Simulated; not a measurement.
# Pd4Si2Zr3, a composed functional: a self-consistent calculation at fixed positions

Program: an electronic-structure code (development build), plane waves with its own PAW datasets. The cell is a known structure type with other elements put in, at an estimated volume. It was generated, and needn't be a real material.

## Input

Lengths are in Å, energies in eV and positions fractional. Keys for the starting density, mixing and convergence are left out.

```yaml
crystal:
  lattice:
    - [3.249396, 5.628115, 0.0]
    - [-3.249396, 5.628115, 0.0]
    - [0.0, 0.0, 4.059195]
  atoms:
    - { symbol: Pd, position: [0.0, 0.0, 0.5] }
    - { symbol: Pd, position: [0.249, 0.751, 0.0] }
    - { symbol: Pd, position: [0.751, 0.0, 0.0] }
    - { symbol: Pd, position: [0.0, 0.249, 0.0] }
    - { symbol: Si, position: [0.3333, 0.3334, 0.0] }
    - { symbol: Si, position: [0.6667, 0.6666, 0.0] }
    - { symbol: Zr, position: [0.58, 0.42, 0.5] }
    - { symbol: Zr, position: [0.42, 0.0, 0.5] }
    - { symbol: Zr, position: [0.0, 0.58, 0.5] }
kpoints:
  mp_grid: { grid: [2, 2, 3], shift: [0, 0, 0] }
magnetization:
  spin_polarized: false
scf:
  occupations: { method: fermi_dirac }
hamiltonian:
  pseudopotentials: { kind: paw }
  xc:
    exchange: hjs_pbesol
    correlation: pbesol
    exx: { coeff: 0.205, omega: 0.207 }
basis:
  ecutwfc: 420
```

## Result

The hybrid ran on the mesh above. Its free energy and density were then corrected to a 3×3×5 mesh, by adding the change that a PBEsol run showed between the two meshes.

- Free energy: -41381.6833 eV per cell, -4597.9648 eV per atom (its zero depends on the PAW datasets)
- Valence electrons: 116
- k-points at the start of the run: 6
- Spin: not polarised

Electrons near each atom are the smooth valence density's integral over a sphere (radii in Å: Pd 1.40, Si 1.40, Zr 1.40). The spheres may overlap, only waves up to 11 Å⁻¹ are summed, and the values aren't ionic charges.

| Atom | Electrons |
|---|---|
| Pd 1 | 17.72 |
| Pd 2 | 17.60 |
| Pd 3 | 17.60 |
| Pd 4 | 17.60 |
| Si 5 | 3.73 |
| Si 6 | 3.73 |
| Zr 7 | 9.96 |
| Zr 8 | 9.96 |
| Zr 9 | 9.96 |

Long-wave Fourier components of the smooth valence density, as its integral over the cell times exp(-iG·r), in electrons:

| h k l | d, Å | Re | Im |
|---|---|---|---|
| 0 1 0 | 5.628 | 21.8 | 0.00 |
| 1 0 0 | 5.628 | 21.8 | 0.00 |
| 1 1 0 | 5.628 | 21.8 | 0.00 |
| 0 0 1 | 4.059 | 8.68 | 0.00 |
| 0 1 1 | 3.292 | 3.63 | 0.00 |
| 0 1 -1 | 3.292 | 3.63 | 0.00 |
| 1 1 1 | 3.292 | 3.63 | 0.00 |
| 1 1 -1 | 3.292 | 3.63 | 0.00 |
| 1 0 1 | 3.292 | 3.63 | 0.00 |
| 1 0 -1 | 3.292 | 3.63 | 0.00 |
| 1 2 0 | 3.249 | -4.86 | 13.1 |
| 1 -1 0 | 3.249 | -4.86 | 13.1 |
| 2 1 0 | 3.249 | -4.86 | -13.1 |
| 0 2 0 | 2.814 | 10.2 | 0.00 |

This state isn't known to be the ground state.
